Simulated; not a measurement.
# Ge2Pd4, LDA: a self-consistent calculation at fixed positions

Program: an electronic-structure code (development build), plane waves with its own PAW datasets. The cell is a known structure type with other elements put in, at an estimated volume. It was generated, and needn't be a real material.

## Input

Lengths are in Å, energies in eV and positions fractional. Keys for the starting density, mixing and convergence are left out.

```yaml
crystal:
  lattice:
    - [0.0, 3.720206, 3.720206]
    - [3.720206, 0.0, 3.720206]
    - [3.720206, 3.720206, 0.0]
  atoms:
    - { symbol: Ge, position: [0.0, 0.0, 0.0] }
    - { symbol: Ge, position: [0.25, 0.25, 0.25] }
    - { symbol: Pd, position: [0.625, 0.625, 0.625] }
    - { symbol: Pd, position: [0.125, 0.625, 0.625] }
    - { symbol: Pd, position: [0.625, 0.625, 0.125] }
    - { symbol: Pd, position: [0.625, 0.125, 0.625] }
kpoints:
  mp_grid: { grid: [4, 4, 4], shift: [0.0, 0.0, 0.0] }
magnetization:
  spin_polarized: false
scf:
  occupations: { method: fermi_dirac, width: 0.0127 }
  lower_state_search: "off"
hamiltonian:
  pseudopotentials: { kind: paw }
  xc: lda
basis:
  ecutwfc: 420
```

## Result

- Free energy: -35809.1382 eV per cell, -5968.1897 eV per atom (its zero depends on the PAW datasets)
- Energy extrapolated to zero smearing: -35809.1370 eV per cell
- Valence electrons: 100
- k-points at the start of the run: 8
- Spin: not polarised

Electrons near each atom are the smooth valence density's integral over a sphere (radii in Å: Ge 1.40, Pd 1.40). The spheres may overlap, only waves up to 11 Å⁻¹ are summed, and the values aren't ionic charges.

| Atom | Electrons |
|---|---|
| Ge 1 | 12.49 |
| Ge 2 | 12.49 |
| Pd 3 | 17.42 |
| Pd 4 | 17.42 |
| Pd 5 | 17.42 |
| Pd 6 | 17.42 |

Long-wave Fourier components of the smooth valence density, as its integral over the cell times exp(-iG·r), in electrons:

| h k l | d, Å | Re | Im |
|---|---|---|---|
| 0 1 0 | 4.296 | -9.03 | 9.03 |
| 1 0 0 | 4.296 | -9.03 | 9.03 |
| 1 1 1 | 4.296 | -9.03 | -9.03 |
| 0 0 1 | 4.296 | -9.03 | 9.03 |
| 1 2 1 | 2.631 | 17.7 | 0.00 |
| 2 1 1 | 2.631 | 17.7 | 0.00 |
| 0 1 -1 | 2.631 | 17.7 | 0.00 |
| 1 0 -1 | 2.631 | 17.7 | 0.00 |
| 1 1 2 | 2.631 | 17.7 | 0.00 |
| 1 -1 0 | 2.631 | 17.7 | 0.00 |
| 1 1 -1 | 2.243 | 20.2 | -20.2 |
| 1 2 0 | 2.243 | 20.2 | 20.2 |
| 1 2 2 | 2.243 | 20.2 | -20.2 |
| 2 1 0 | 2.243 | 20.2 | 20.2 |

This state isn't known to be the ground state.
